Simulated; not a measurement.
# GaZr7O16, PBE: a self-consistent calculation at fixed positions

Program: an electronic-structure code (development build), plane waves with its own PAW datasets. The cell is a crystal's, with a point defect. It was generated, and needn't be a real material.

## Input

Lengths are in Å, energies in eV and positions fractional. Keys for the starting density, mixing and convergence are left out.

```yaml
crystal:
  lattice:
    - [0.0, 5.06069939, 5.06069939]
    - [5.06069939, 0.0, 5.06069939]
    - [5.06069939, 5.06069939, 0.0]
  atoms:
    - { symbol: Ga, position: [0.0, 0.0, 0.0] }
    - { symbol: Zr, position: [0.0, 0.0, 0.5] }
    - { symbol: Zr, position: [0.0, 0.5, 0.0] }
    - { symbol: Zr, position: [0.0, 0.5, 0.5] }
    - { symbol: Zr, position: [0.5, 0.0, 0.0] }
    - { symbol: Zr, position: [0.5, 0.0, 0.5] }
    - { symbol: Zr, position: [0.5, 0.5, 0.0] }
    - { symbol: Zr, position: [0.5, 0.5, 0.5] }
    - { symbol: O, position: [0.125, 0.125, 0.125], spin: 0.125 }
    - { symbol: O, position: [0.125, 0.125, 0.625], spin: 0.125 }
    - { symbol: O, position: [0.125, 0.625, 0.125], spin: 0.125 }
    - { symbol: O, position: [0.125, 0.625, 0.625] }
    - { symbol: O, position: [0.625, 0.125, 0.125], spin: 0.125 }
    - { symbol: O, position: [0.625, 0.125, 0.625] }
    - { symbol: O, position: [0.625, 0.625, 0.125] }
    - { symbol: O, position: [0.625, 0.625, 0.625] }
    - { symbol: O, position: [0.375, 0.375, 0.375] }
    - { symbol: O, position: [0.375, 0.375, 0.875] }
    - { symbol: O, position: [0.375, 0.875, 0.375] }
    - { symbol: O, position: [0.375, 0.875, 0.875], spin: 0.125 }
    - { symbol: O, position: [0.875, 0.375, 0.375] }
    - { symbol: O, position: [0.875, 0.375, 0.875], spin: 0.125 }
    - { symbol: O, position: [0.875, 0.875, 0.375], spin: 0.125 }
    - { symbol: O, position: [0.875, 0.875, 0.875], spin: 0.125 }
kpoints:
  mp_grid: { grid: [3, 3, 3], shift: [0.0, 0.0, 0.0] }
magnetization:
  spin_polarized: true
scf:
  occupations: { method: fermi_dirac }
hamiltonian:
  pseudopotentials: { kind: paw }
  xc: pbe
basis:
  ecutwfc: 420
```

## Result

- Free energy: -42181.6932 eV per cell, -1757.5706 eV per atom (its zero depends on the PAW datasets)
- Energy extrapolated to zero smearing: -42181.5953 eV per cell
- Valence electrons: 193
- k-points at the start of the run: 4
- Spin: collinear, with every site's spin moment under 0.01 μB

Electrons near each atom are the smooth valence density's integral over a sphere (radii in Å: Ga 1.40, Zr 1.40, O 0.95). The spheres may overlap, only waves up to 11 Å⁻¹ are summed, and the values aren't ionic charges.

| Atom | Electrons |
|---|---|
| Ga 1 | 11.97 |
| Zr 2 | 10.23 |
| Zr 3 | 10.23 |
| Zr 4 | 10.23 |
| Zr 5 | 10.23 |
| Zr 6 | 10.23 |
| Zr 7 | 10.23 |
| Zr 8 | 10.26 |
| O 9 | 5.75 |
| O 10 | 5.75 |
| O 11 | 5.75 |
| O 12 | 5.80 |
| O 13 | 5.75 |
| O 14 | 5.80 |
| O 15 | 5.80 |
| O 16 | 5.80 |
| O 17 | 5.80 |
| O 18 | 5.80 |
| O 19 | 5.80 |
| O 20 | 5.75 |
| O 21 | 5.80 |
| O 22 | 5.75 |
| O 23 | 5.75 |
| O 24 | 5.75 |

Long-wave Fourier components of the smooth valence density, as its integral over the cell times exp(-iG·r), in electrons:

| h k l | d, Å | Re | Im |
|---|---|---|---|
| 0 0 1 | 5.844 | 1.96 | 0.00 |
| 0 1 0 | 5.844 | 1.96 | 0.00 |
| 1 0 0 | 5.844 | 1.96 | 0.00 |
| 1 1 1 | 5.844 | 1.96 | 0.00 |
| 0 1 1 | 5.061 | 2.15 | 0.00 |
| 1 0 1 | 5.061 | 2.15 | 0.00 |
| 1 1 0 | 5.061 | 2.15 | 0.00 |
| 0 1 -1 | 3.579 | 2.73 | 0.00 |
| 1 0 -1 | 3.579 | 2.73 | 0.00 |
| 1 1 2 | 3.579 | 2.73 | 0.00 |
| 1 2 1 | 3.579 | 2.73 | 0.00 |
| 1 -1 0 | 3.579 | 2.73 | 0.00 |
| 2 1 1 | 3.579 | 2.73 | 0.00 |
| 0 1 2 | 3.052 | 3.07 | 0.00 |

This state isn't known to be the ground state.
